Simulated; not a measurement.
# Cd6As4, PBE: a self-consistent calculation at fixed positions

Program: an electronic-structure code (development build), plane waves with its own PAW datasets. The cell is a known structure type with other elements put in, then strained and with its atoms displaced. It was generated, and needn't be a real material.

## Input

Lengths are in Å, energies in eV and positions fractional. Keys for the starting density, mixing and convergence are left out.

```yaml
crystal:
  lattice:
    - [6.500144, 0.187527, -0.020658]
    - [0.187527, 6.258319, -0.109897]
    - [-0.020658, -0.109897, 6.44841]
  atoms:
    - { symbol: Cd, position: [0.971258, 0.483066, 0.49133] }
    - { symbol: Cd, position: [0.998215, 0.504818, 0.054839] }
    - { symbol: Cd, position: [0.48164, 0.991901, 0.543776] }
    - { symbol: Cd, position: [0.980125, 0.996675, 0.522199] }
    - { symbol: Cd, position: [0.5461, 0.947403, 0.009173] }
    - { symbol: Cd, position: [0.497106, 0.537505, 0.030068] }
    - { symbol: As, position: [0.262076, 0.287976, 0.237568] }
    - { symbol: As, position: [0.265625, 0.748992, 0.784256] }
    - { symbol: As, position: [0.772111, 0.750288, 0.256706] }
    - { symbol: As, position: [0.720478, 0.184729, 0.762844] }
kpoints:
  mp_grid: { grid: [3, 3, 3], shift: [0.0, 0.0, 0.5] }
magnetization:
  spin_polarized: false
scf:
  occupations: { method: cold, width: 0.0119 }
  lower_state_search: "off"
hamiltonian:
  pseudopotentials: { kind: paw }
  xc: pbe
basis:
  ecutwfc: 420
```

## Result

- Free energy: -68948.3686 eV per cell, -6894.8369 eV per atom (its zero depends on the PAW datasets)
- Energy extrapolated to zero smearing: -68948.3686 eV per cell
- Valence electrons: 180
- k-points at the start of the run: 14
- Spin: not polarised

Electrons near each atom are the smooth valence density's integral over a sphere (radii in Å: Cd 1.40, As 1.40). The spheres may overlap, only waves up to 11 Å⁻¹ are summed, and the values aren't ionic charges.

| Atom | Electrons |
|---|---|
| Cd 1 | 18.72 |
| Cd 2 | 18.89 |
| Cd 3 | 18.79 |
| Cd 4 | 18.74 |
| Cd 5 | 18.93 |
| Cd 6 | 18.86 |
| As 7 | 14.05 |
| As 8 | 14.04 |
| As 9 | 14.32 |
| As 10 | 14.16 |

Long-wave Fourier components of the smooth valence density, as its integral over the cell times exp(-iG·r), in electrons:

| h k l | d, Å | Re | Im |
|---|---|---|---|
| 1 0 0 | 6.492 | -2.58 | 8.12 |
| 0 0 1 | 6.445 | 3.97 | -4.36 |
| 0 1 0 | 6.248 | 1.74 | 11.4 |
| 1 1 0 | 4.639 | -34.1 | 2.53 |
| 1 0 -1 | 4.585 | -34.1 | 7.19 |
| 0 1 -1 | 4.565 | -31.6 | -12.7 |
| 1 0 1 | 4.563 | -33.0 | -10.7 |
| 0 1 1 | 4.411 | -30.3 | 33.2 |
| 1 -1 0 | 4.375 | -29.7 | 16.7 |
| 1 1 -1 | 3.818 | 2.73 | -43.8 |
| 1 1 1 | 3.715 | 1.33 | 46.0 |
| 1 -1 1 | 3.655 | -2.72 | -29.4 |
| 1 -1 -1 | 3.586 | 2.08 | 54.8 |
| 2 0 0 | 3.246 | 39.8 | 7.52 |

This state isn't known to be the ground state.
